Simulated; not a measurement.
# Ta4S8Co4, LDA +U: a self-consistent calculation at fixed positions

Program: an electronic-structure code (development build), plane waves with its own PAW datasets. The cell is a known structure type with other elements put in, at an estimated volume. It was generated, and needn't be a real material.

## Input

Lengths are in Å, energies in eV and positions fractional. Keys for the starting density, mixing and convergence are left out.

```yaml
crystal:
  lattice:
    - [1.55786708, 2.69830189, 0.0]
    - [-1.55786708, 2.69830189, 0.0]
    - [0.0, 0.0, 32.87674862]
  atoms:
    - { symbol: Ta, position: [0.3333, 0.3334, 0.125] }
    - { symbol: Ta, position: [0.3333, 0.3334, 0.625] }
    - { symbol: Ta, position: [0.6666, 0.6667, 0.375] }
    - { symbol: Ta, position: [0.6666, 0.6667, 0.875] }
    - { symbol: S, position: [0.0, 0.0, 0.08] }
    - { symbol: S, position: [0.0, 0.0, 0.58] }
    - { symbol: S, position: [0.0, 0.0, 0.33] }
    - { symbol: S, position: [0.0, 0.0, 0.83] }
    - { symbol: S, position: [0.0, 0.0, 0.17] }
    - { symbol: S, position: [0.0, 0.0, 0.67] }
    - { symbol: S, position: [0.0, 0.0, 0.42] }
    - { symbol: S, position: [0.0, 0.0, 0.92] }
    - { symbol: Co, position: [0.0, 0.0, 0.0], spin: 3.0 }
    - { symbol: Co, position: [0.0, 0.0, 0.5], spin: 3.0 }
    - { symbol: Co, position: [0.0, 0.0, 0.25], spin: 3.0 }
    - { symbol: Co, position: [0.0, 0.0, 0.75], spin: 3.0 }
kpoints:
  mp_grid: { grid: [7, 7, 1], shift: [0.0, 0.0, 0.5] }
magnetization:
  spin_polarized: true
scf:
  occupations: { method: fermi_dirac }
hamiltonian:
  pseudopotentials: { kind: paw }
  xc: lda
  hubbard:
    projectors: all-electron-ortho-atomic
    sites:
      - { species: Co, l: d, u_eff: 5.28 }
      - { species: S, l: p, u_eff: 0.0 }
    v: [{ species: [Co, S], l: [d, p], v: 1.57, r_cut: 3.156 }]
basis:
  ecutwfc: 420
```

## Result

- Free energy: -65934.6294 eV per cell, -4120.9143 eV per atom (its zero depends on the PAW datasets)
- Energy extrapolated to zero smearing: -65934.5434 eV per cell
- Valence electrons: 168
- k-points at the start of the run: 25 (the crystal's symmetry wasn't imposed)
- Spin: collinear
- Total spin moment of the cell: about 8.5 μB

Electrons near each atom are the smooth valence density's integral over a sphere (radii in Å: Ta 1.40, S 1.32, Co 1.39). The spheres may overlap, only waves up to 11 Å⁻¹ are summed, and the values aren't ionic charges. The spin moments are the program's own, from other spheres that don't overlap.

| Atom | Electrons | Spin moment, μB |
|---|---|---|
| Ta 1 | 12.05 | 0.00 |
| Ta 2 | 12.05 | 0.00 |
| Ta 3 | 12.05 | 0.00 |
| Ta 4 | 12.05 | 0.00 |
| S 5 | 5.75 | 0.00 |
| S 6 | 5.75 | 0.00 |
| S 7 | 5.75 | 0.00 |
| S 8 | 5.75 | 0.00 |
| S 9 | 5.75 | 0.00 |
| S 10 | 5.75 | 0.00 |
| S 11 | 5.75 | 0.00 |
| S 12 | 5.75 | 0.00 |
| Co 13 | 15.97 | 1.99 |
| Co 14 | 15.97 | 1.99 |
| Co 15 | 15.97 | 1.99 |
| Co 16 | 15.97 | 1.99 |

Long-wave Fourier components of the smooth valence density, as its integral over the cell times exp(-iG·r), in electrons:

| h k l | d, Å | Re | Im |
|---|---|---|---|
| 0 0 4 | 8.219 | -0.50 | 0.00 |
| 0 0 8 | 4.110 | 72.7 | 0.00 |
| 0 0 12 | 2.740 | 41.6 | 0.00 |
| 0 1 0 | 2.698 | 53.0 | 0.00 |
| 1 0 0 | 2.698 | 53.0 | 0.00 |
| 1 1 0 | 2.698 | 53.0 | 0.00 |
| 0 1 2 | 2.663 | -19.8 | 0.01 |
| 0 1 -2 | 2.663 | 19.8 | -0.01 |
| 1 0 2 | 2.663 | -19.8 | -0.01 |
| 1 0 -2 | 2.663 | 19.8 | 0.01 |
| 1 1 2 | 2.663 | 19.8 | 0.00 |
| 1 1 -2 | 2.663 | -19.8 | 0.00 |
| 0 1 4 | 2.564 | 50.2 | 0.00 |
| 0 1 -4 | 2.564 | 50.2 | 0.00 |

This state isn't known to be the ground state.
